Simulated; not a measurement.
# CaO, r2SCAN: a self-consistent calculation at fixed positions

Program: an electronic-structure code (development build), plane waves with its own PAW datasets. The cell matches entry 1563205 of the Crystallography Open Database, at 1.048 times its volume per atom.

## Input

Lengths are in Å, energies in eV and positions fractional. Keys for the starting density, mixing and convergence are left out.

```yaml
crystal:
  lattice:
    - [0.0, 2.46588778, 2.46588778]
    - [2.46588778, 0.0, 2.46588778]
    - [2.46588778, 2.46588778, 0.0]
  atoms:
    - { symbol: Ca, position: [0.0, 0.0, 0.0] }
    - { symbol: O, position: [0.5, 0.5, 0.5] }
kpoints:
  mp_grid: { grid: [6, 6, 6], shift: [0.0, 0.0, 0.0] }
magnetization:
  spin_polarized: false
scf:
  occupations: { method: fermi_dirac }
  lower_state_search: "off"
hamiltonian:
  pseudopotentials: { kind: paw }
  xc: r2scan
basis:
  ecutwfc: 500
```

## Result

- Free energy: -2394.0269 eV per cell, -1197.0135 eV per atom (its zero depends on the PAW datasets)
- Energy extrapolated to zero smearing: -2394.0269 eV per cell
- Valence electrons: 16
- k-points at the start of the run: 16
- Spin: not polarised

Electrons near each atom are the smooth valence density's integral over a sphere (radii in Å: Ca 1.40, O 0.95). The spheres may overlap, only waves up to 11 Å⁻¹ are summed, and the values aren't ionic charges.

| Atom | Electrons |
|---|---|
| Ca 1 | 8.52 |
| O 2 | 5.66 |

Long-wave Fourier components of the smooth valence density, as its integral over the cell times exp(-iG·r), in electrons:

| h k l | d, Å | Re | Im |
|---|---|---|---|
| 0 0 1 | 2.847 | 0.95 | 0.00 |
| 0 1 0 | 2.847 | 0.95 | 0.00 |
| 1 0 0 | 2.847 | 0.95 | 0.00 |
| 1 1 1 | 2.847 | 0.95 | 0.00 |
| 0 1 1 | 2.466 | 8.64 | 0.00 |
| 1 0 1 | 2.466 | 8.64 | 0.00 |
| 1 1 0 | 2.466 | 8.64 | 0.00 |
| 0 1 -1 | 1.744 | 5.18 | 0.00 |
| 1 0 -1 | 1.744 | 5.18 | 0.00 |
| 1 1 2 | 1.744 | 5.18 | 0.00 |
| 1 2 1 | 1.744 | 5.18 | 0.00 |
| 1 -1 0 | 1.744 | 5.18 | 0.00 |
| 2 1 1 | 1.744 | 5.18 | 0.00 |
| 0 1 2 | 1.487 | 0.26 | 0.00 |

This state isn't known to be the ground state.
